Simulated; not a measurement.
# Sb2Rb2Mn2, a composed functional: a self-consistent calculation at fixed positions

Program: an electronic-structure code (development build), plane waves with its own PAW datasets. The cell is strained, with displaced atoms. It was generated, and needn't be a real material.

## Input

Lengths are in Å, energies in eV and positions fractional. Keys for the starting density, mixing and convergence are left out.

```yaml
crystal:
  lattice:
    - [4.735398, 0.019525, -0.011303]
    - [0.019525, 4.847529, -0.000144]
    - [-0.020214, -0.000257, 8.537274]
  atoms:
    - { symbol: Sb, position: [0.016423, 0.487872, 0.176377] }
    - { symbol: Sb, position: [0.521941, 0.952979, 0.823064] }
    - { symbol: Rb, position: [0.969284, 0.473498, 0.651614] }
    - { symbol: Rb, position: [0.521245, 0.051792, 0.354466] }
    - { symbol: Mn, position: [0.010409, 0.060704, 0.002637] }
    - { symbol: Mn, position: [0.517214, 0.531381, 0.00099] }
kpoints:
  mp_grid: { grid: [4, 4, 2], shift: [0.0, 0.0, 0.5] }
magnetization:
  spin_polarized: false
scf:
  occupations: { method: fermi_dirac }
  lower_state_search: "off"
hamiltonian:
  pseudopotentials: { kind: paw }
  xc:
    exchange: { pbe: { weight: 1.0, kappa: 0.517, mu: 0.1454 } }
    correlation: lyp
basis:
  ecutwfc: 420
```

## Result

- Free energy: -26999.4448 eV per cell, -4499.9075 eV per atom (its zero depends on the PAW datasets)
- Energy extrapolated to zero smearing: -26999.2352 eV per cell
- Valence electrons: 78
- k-points at the start of the run: 16
- Spin: not polarised

Electrons near each atom are the smooth valence density's integral over a sphere (radii in Å: Sb 1.40, Rb 1.40, Mn 1.40). The spheres may overlap, only waves up to 11 Å⁻¹ are summed, and the values aren't ionic charges.

| Atom | Electrons |
|---|---|
| Sb 1 | 13.18 |
| Sb 2 | 13.16 |
| Rb 3 | 7.46 |
| Rb 4 | 7.46 |
| Mn 5 | 14.12 |
| Mn 6 | 14.14 |

Long-wave Fourier components of the smooth valence density, as the integral over the cell of the density times exp(-iG·r), in electrons:

| h k l | d, Å | Re | Im |
|---|---|---|---|
| 0 0 1 | 8.537 | 31.6 | -0.12 |
| 0 1 0 | 4.847 | -1.41 | -2.78 |
| 1 0 0 | 4.735 | 0.04 | 3.00 |
| 0 0 2 | 4.269 | 7.30 | -0.47 |
| 0 1 -1 | 4.215 | 3.50 | -9.98 |
| 0 1 1 | 4.215 | -5.36 | 11.1 |
| 1 0 -1 | 4.149 | 3.00 | 10.5 |
| 1 0 1 | 4.133 | -2.39 | -11.3 |
| 1 1 0 | 3.401 | -7.70 | -9.07 |
| 1 -1 0 | 3.374 | -6.35 | 9.32 |
| 0 1 -2 | 3.204 | 2.13 | -25.1 |
| 0 1 2 | 3.204 | -2.21 | 20.0 |
| 1 0 -2 | 3.178 | 1.30 | 23.1 |
| 1 1 -1 | 3.163 | 12.4 | -8.37 |

This state isn't known to be the ground state. Spin polarisation was switched off, and a magnetic state may lie much lower.
